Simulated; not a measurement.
# W2Na4F8, LDA: a self-consistent calculation at fixed positions

Program: an electronic-structure code (development build), plane waves with its own PAW datasets. The cell is a known structure type with other elements put in, then strained and with its atoms displaced. It was generated, and needn't be a real material.

## Input

Lengths are in Å, energies in eV and positions fractional. Keys for the starting density, mixing and convergence are left out.

```yaml
crystal:
  lattice:
    - [3.306692, -0.002988, 0.002604]
    - [-0.008523, 9.447134, 0.007319]
    - [-0.273794, 0.004588, 5.600134]
  atoms:
    - { symbol: W, position: [0.97149, 0.002267, 0.013917] }
    - { symbol: W, position: [0.016233, 0.495868, 0.48963] }
    - { symbol: Na, position: [0.517243, 0.184071, 0.435122] }
    - { symbol: Na, position: [0.505039, 0.676591, 0.0661] }
    - { symbol: Na, position: [0.48257, 0.823149, 0.573201] }
    - { symbol: Na, position: [0.493801, 0.316823, 0.932315] }
    - { symbol: F, position: [0.576879, 0.451773, 0.262111] }
    - { symbol: F, position: [0.444809, 0.95937, 0.23728] }
    - { symbol: F, position: [0.43057, 0.547446, 0.735575] }
    - { symbol: F, position: [0.556047, 0.048574, 0.752916] }
    - { symbol: F, position: [0.004256, 0.195186, 0.13896] }
    - { symbol: F, position: [0.002423, 0.69787, 0.370679] }
    - { symbol: F, position: [0.971032, 0.789618, 0.865347] }
    - { symbol: F, position: [0.978389, 0.300248, 0.629047] }
kpoints:
  mp_grid: { grid: [5, 2, 3], shift: [0.0, 0.5, 0.5] }
magnetization:
  spin_polarized: false
scf:
  occupations: { method: gaussian, width: 0.0178 }
  lower_state_search: "off"
hamiltonian:
  pseudopotentials: { kind: paw }
  xc: lda
basis:
  ecutwfc: 420
```

## Result

- Free energy: -32477.8371 eV per cell, -2319.8455 eV per atom (its zero depends on the PAW datasets)
- Energy extrapolated to zero smearing: -32477.8350 eV per cell
- Valence electrons: 120
- k-points at the start of the run: 15
- Spin: not polarised

Electrons near each atom are the smooth valence density's integral over a sphere (radii in Å: W 1.40, Na 1.40, F 0.96). The spheres may overlap, only waves up to 11 Å⁻¹ are summed, and the values aren't ionic charges.

| Atom | Electrons |
|---|---|
| W 1 | 12.70 |
| W 2 | 12.85 |
| Na 3 | 8.53 |
| Na 4 | 8.47 |
| Na 5 | 8.44 |
| Na 6 | 8.42 |
| F 7 | 6.76 |
| F 8 | 6.74 |
| F 9 | 6.74 |
| F 10 | 6.72 |
| F 11 | 6.76 |
| F 12 | 6.73 |
| F 13 | 6.70 |
| F 14 | 6.74 |

Long-wave Fourier components of the smooth valence density, as its integral over the cell times exp(-iG·r), in electrons:

| h k l | d, Å | Re | Im |
|---|---|---|---|
| 0 1 0 | 9.447 | -0.31 | -1.00 |
| 0 0 1 | 5.600 | -0.83 | -1.34 |
| 0 1 1 | 4.821 | 15.0 | 0.37 |
| 0 1 -1 | 4.814 | 16.9 | 1.03 |
| 0 2 0 | 4.724 | 1.68 | -1.33 |
| 0 2 1 | 3.614 | -6.41 | -3.89 |
| 0 2 -1 | 3.608 | 6.09 | 0.69 |
| 1 0 0 | 3.303 | -9.64 | 2.40 |
| 0 3 0 | 3.149 | 1.11 | -0.95 |
| 1 -1 0 | 3.119 | -3.81 | 1.63 |
| 1 1 0 | 3.116 | 2.25 | 2.23 |
| 1 0 -1 | 2.907 | -0.73 | 3.73 |
| 0 0 2 | 2.800 | 7.51 | -1.40 |
| 1 0 1 | 2.787 | 0.18 | 0.12 |

This state isn't known to be the ground state.
